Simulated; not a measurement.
# TaF3, a composed functional: a self-consistent calculation at fixed positions

Program: an electronic-structure code (development build), plane waves with its own PAW datasets. The cell is a known structure type with other elements put in, at an estimated volume, with no exact symmetry. It was generated, and needn't be a real material.

## Input

Lengths are in Å, energies in eV and positions fractional. Keys for the starting density, mixing and convergence are left out.

```yaml
crystal:
  lattice:
    - [3.9382465, -0.03310846, 0.00645471]
    - [-0.03310846, 3.91704555, 0.00112133]
    - [0.00645471, 0.00112133, 4.03599108]
  atoms:
    - { symbol: Ta, position: [0.988993, 0.010286, 0.000291] }
    - { symbol: F, position: [0.500119, 0.005025, 0.011241] }
    - { symbol: F, position: [0.998005, 0.509703, 0.957932] }
    - { symbol: F, position: [0.017178, 0.008152, 0.501546] }
kpoints:
  mp_grid: { grid: [5, 5, 5], shift: [0.0, 0.5, 0.0] }
magnetization:
  spin_polarized: false
scf:
  occupations: { method: fermi_dirac, width: 0.0194 }
  lower_state_search: "off"
hamiltonian:
  pseudopotentials: { kind: paw }
  xc: { exchange: rpbe, correlation: none }
basis:
  ecutwfc: 420
```

## Result

- Free energy: -12231.2212 eV per cell, -3057.8053 eV per atom (its zero depends on the PAW datasets)
- Energy extrapolated to zero smearing: -12231.2202 eV per cell
- Valence electrons: 34
- k-points at the start of the run: 63
- Spin: not polarised

Electrons near each atom are the smooth valence density's integral over a sphere (radii in Å: Ta 1.40, F 0.96). The spheres may overlap, only waves up to 11 Å⁻¹ are summed, and the values aren't ionic charges.

| Atom | Electrons |
|---|---|
| Ta 1 | 11.94 |
| F 2 | 6.83 |
| F 3 | 6.84 |
| F 4 | 6.79 |

Long-wave Fourier components of the smooth valence density, as its integral over the cell times exp(-iG·r), in electrons:

| h k l | d, Å | Re | Im |
|---|---|---|---|
| 0 0 1 | 4.036 | 14.4 | 1.21 |
| 1 0 0 | 3.938 | 14.4 | 0.00 |
| 0 1 0 | 3.917 | 14.4 | -0.67 |
| 1 0 1 | 2.823 | 0.69 | 2.86 |
| 1 0 -1 | 2.814 | 0.70 | -0.72 |
| 0 1 1 | 2.812 | 0.91 | -1.70 |
| 0 1 -1 | 2.810 | 1.10 | 1.73 |
| 1 -1 0 | 2.801 | 0.79 | -0.03 |
| 1 1 0 | 2.754 | 0.68 | -0.37 |
| 1 -1 1 | 2.303 | -8.83 | -0.41 |
| 1 -1 -1 | 2.299 | -8.98 | 1.25 |
| 1 1 1 | 2.278 | -8.83 | 0.27 |
| 1 1 -1 | 2.272 | -8.74 | 1.92 |
| 0 0 2 | 2.018 | 15.2 | 1.37 |

This state isn't known to be the ground state.
